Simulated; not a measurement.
# S2LaKFe3F9, a composed functional +U: a self-consistent calculation at fixed positions

Program: an electronic-structure code (development build), plane waves with its own PAW datasets. The cell is a stack of two films. It was generated, and needn't be a real material.

## Input

Lengths are in Å, energies in eV and positions fractional. Keys for the starting density, mixing and convergence are left out.

```yaml
crystal:
  lattice:
    - [4.818741, -0.054696, -0.009443]
    - [-2.320076, -7.720096, -0.023003]
    - [-0.016569, 0.029798, 8.645174]
  atoms:
    - { symbol: S, position: [0.339339, 0.214984, 0.242741] }
    - { symbol: S, position: [0.102099, 0.755392, 0.048248] }
    - { symbol: La, position: [0.725337, 0.995375, 0.149288] }
    - { symbol: K, position: [0.964247, 0.540032, 0.322527] }
    - { symbol: Fe, position: [0.582476, 0.598465, 0.713267] }
    - { symbol: Fe, position: [0.879746, 0.265285, 0.719629] }
    - { symbol: Fe, position: [0.214005, 0.935494, 0.724281] }
    - { symbol: F, position: [0.511402, 0.151858, 0.624339] }
    - { symbol: F, position: [0.05941, 0.260553, 0.465321] }
    - { symbol: F, position: [0.940515, 0.045756, 0.797718] }
    - { symbol: F, position: [0.324243, 0.651373, 0.89446] }
    - { symbol: F, position: [0.67998, 0.817881, 0.636478] }
    - { symbol: F, position: [0.826092, 0.650699, 0.893819] }
    - { symbol: F, position: [0.758994, 0.546084, 0.549382] }
    - { symbol: F, position: [0.28766, 0.52836, 0.542107] }
    - { symbol: F, position: [0.42303, 0.365595, 0.805235] }
kpoints:
  mp_grid: { grid: [4, 3, 2], shift: [0.0, 0.5, 0.0] }
magnetization:
  spin_polarized: false
scf:
  occupations: { method: fermi_dirac }
  lower_state_search: "off"
hamiltonian:
  pseudopotentials: { kind: paw }
  xc: { exchange: { b88: 0.46, pbe: 0.54 }, correlation: pbe }
  hubbard:
    projectors: all-electron-ortho-atomic
    sites: [{ species: Fe, l: d, u_eff: 1.21 }]
basis:
  ecutwfc: 420
```

## Result

- Free energy: -30329.2968 eV per cell, -1895.5810 eV per atom (its zero depends on the PAW datasets)
- Energy extrapolated to zero smearing: -30329.0560 eV per cell
- Valence electrons: 143
- k-points at the start of the run: 14
- Spin: not polarised

Electrons near each atom are the smooth valence density's integral over a sphere (radii in Å: S 1.32, La 1.40, K 1.40, Fe 1.40, F 0.96). The spheres may overlap, only waves up to 11 Å⁻¹ are summed, and the values aren't ionic charges.

| Atom | Electrons |
|---|---|
| S 1 | 5.05 |
| S 2 | 5.26 |
| La 3 | 8.03 |
| K 4 | 7.93 |
| Fe 5 | 16.54 |
| Fe 6 | 15.06 |
| Fe 7 | 15.05 |
| F 8 | 6.64 |
| F 9 | 6.56 |
| F 10 | 6.70 |
| F 11 | 6.65 |
| F 12 | 6.68 |
| F 13 | 6.70 |
| F 14 | 6.74 |
| F 15 | 6.64 |
| F 16 | 6.63 |

Eigenvalues of the Hubbard occupation matrices (for one spin):

- Fe 5 3d: 0.28 0.28 0.82 0.86 0.88
- Fe 6 3d: 0.14 0.20 0.96 0.97 0.98
- Fe 7 3d: 0.14 0.22 0.97 0.98 0.99

Long-wave Fourier components of the smooth valence density, as its integral over the cell times exp(-iG·r), in electrons:

| h k l | d, Å | Re | Im |
|---|---|---|---|
| 0 0 1 | 8.645 | -15.6 | 56.3 |
| 0 1 0 | 7.746 | -10.3 | 2.78 |
| 0 1 -1 | 5.789 | 15.9 | 15.6 |
| 0 1 1 | 5.749 | 6.91 | 11.0 |
| 1 0 0 | 4.630 | 3.68 | 7.65 |
| 1 -1 0 | 4.571 | 9.64 | 1.67 |
| 0 0 2 | 4.322 | -34.6 | -15.8 |
| 1 0 -1 | 4.092 | 6.50 | 7.07 |
| 1 0 1 | 4.072 | -4.11 | -13.1 |
| 1 -1 -1 | 4.043 | -1.32 | -18.4 |
| 1 -1 1 | 4.038 | 0.51 | 11.0 |
| 0 2 0 | 3.873 | 3.88 | -19.0 |
| 0 1 -2 | 3.786 | -13.5 | 23.9 |
| 0 1 2 | 3.763 | -13.5 | -5.53 |

This state isn't known to be the ground state.
